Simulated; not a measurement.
# Cl8Ba8H8, LDA: a self-consistent calculation at fixed positions

Program: an electronic-structure code (development build), plane waves with its own PAW datasets. The cell is strained, with displaced atoms. It was generated, and needn't be a real material.

## Input

Lengths are in Å, energies in eV and positions fractional. Keys for the starting density, mixing and convergence are left out.

```yaml
crystal:
  lattice:
    - [8.671395, -0.069245, 0.265935]
    - [-0.069245, 8.68049, 0.131525]
    - [0.21903, 0.108327, 7.267397]
  atoms:
    - { symbol: Cl, position: [0.111538, 0.12783, 0.672262] }
    - { symbol: Cl, position: [0.117676, 0.613484, 0.650875] }
    - { symbol: Cl, position: [0.62473, 0.135329, 0.632155] }
    - { symbol: Cl, position: [0.588605, 0.629276, 0.642705] }
    - { symbol: Cl, position: [0.39197, 0.351914, 0.315153] }
    - { symbol: Cl, position: [0.378996, 0.867448, 0.357632] }
    - { symbol: Cl, position: [0.849687, 0.378484, 0.320644] }
    - { symbol: Cl, position: [0.87765, 0.888393, 0.321116] }
    - { symbol: Ba, position: [0.125289, 0.126432, 0.184968] }
    - { symbol: Ba, position: [0.09753, 0.6536, 0.185816] }
    - { symbol: Ba, position: [0.627277, 0.113539, 0.207] }
    - { symbol: Ba, position: [0.615046, 0.626679, 0.207587] }
    - { symbol: Ba, position: [0.383726, 0.368974, 0.80138] }
    - { symbol: Ba, position: [0.387335, 0.876214, 0.783621] }
    - { symbol: Ba, position: [0.902216, 0.38089, 0.786903] }
    - { symbol: Ba, position: [0.889465, 0.875546, 0.787415] }
    - { symbol: H, position: [0.378461, 0.133912, 0.003941] }
    - { symbol: H, position: [0.390355, 0.616725, 0.002436] }
    - { symbol: H, position: [0.844497, 0.142887, 0.994231] }
    - { symbol: H, position: [0.877633, 0.607696, 0.004634] }
    - { symbol: H, position: [0.113627, 0.354381, 0.006668] }
    - { symbol: H, position: [0.133407, 0.891944, 0.996816] }
    - { symbol: H, position: [0.605949, 0.401339, 0.017064] }
    - { symbol: H, position: [0.609404, 0.878873, 0.974908] }
kpoints:
  mp_grid: { grid: [2, 2, 3], shift: [0.0, 0.5, 0.0] }
magnetization:
  spin_polarized: false
scf:
  occupations: { method: fermi_dirac, width: 0.1097 }
  lower_state_search: "off"
hamiltonian:
  pseudopotentials: { kind: paw }
  xc: lda
total_charge: 1
basis:
  ecutwfc: 420
```

## Result

- Free energy: -54757.0772 eV per cell, -2281.5449 eV per atom (its zero depends on the PAW datasets)
- Energy extrapolated to zero smearing: -54756.9135 eV per cell
- Valence electrons: 143
- k-points at the start of the run: 6
- Spin: not polarised

Electrons near each atom are the smooth valence density's integral over a sphere (radii in Å: Cl 1.28, Ba 1.40, H 0.66). The spheres may overlap, only waves up to 11 Å⁻¹ are summed, and the values aren't ionic charges.

| Atom | Electrons |
|---|---|
| Cl 1 | 6.19 |
| Cl 2 | 6.19 |
| Cl 3 | 6.17 |
| Cl 4 | 6.19 |
| Cl 5 | 6.16 |
| Cl 6 | 6.18 |
| Cl 7 | 6.16 |
| Cl 8 | 6.21 |
| Ba 9 | 7.36 |
| Ba 10 | 7.34 |
| Ba 11 | 7.37 |
| Ba 12 | 7.36 |
| Ba 13 | 7.34 |
| Ba 14 | 7.35 |
| Ba 15 | 7.36 |
| Ba 16 | 7.32 |
| H 17 | 0.62 |
| H 18 | 0.60 |
| H 19 | 0.61 |
| H 20 | 0.63 |
| H 21 | 0.63 |
| H 22 | 0.64 |
| H 23 | 0.58 |
| H 24 | 0.61 |

Long-wave Fourier components of the smooth valence density, as its integral over the cell times exp(-iG·r), in electrons:

| h k l | d, Å | Re | Im |
|---|---|---|---|
| 0 1 0 | 8.677 | 1.68 | -0.28 |
| 1 0 0 | 8.659 | -0.76 | 0.69 |
| 0 0 1 | 7.255 | -0.04 | -1.02 |
| 1 -1 0 | 6.183 | 0.13 | -0.98 |
| 1 1 0 | 6.076 | 1.22 | -0.32 |
| 1 0 1 | 5.736 | 7.67 | -0.16 |
| 0 1 1 | 5.652 | -0.52 | -2.20 |
| 0 1 -1 | 5.483 | -0.86 | -0.01 |
| 1 0 -1 | 5.401 | -0.53 | -3.52 |
| 1 1 1 | 4.814 | -0.17 | -0.79 |
| 1 -1 1 | 4.757 | -1.17 | -1.78 |
| 1 -1 -1 | 4.656 | 7.36 | -0.19 |
| 1 1 -1 | 4.517 | -2.86 | 1.76 |
| 0 2 0 | 4.338 | -2.22 | 0.08 |

This state isn't known to be the ground state.
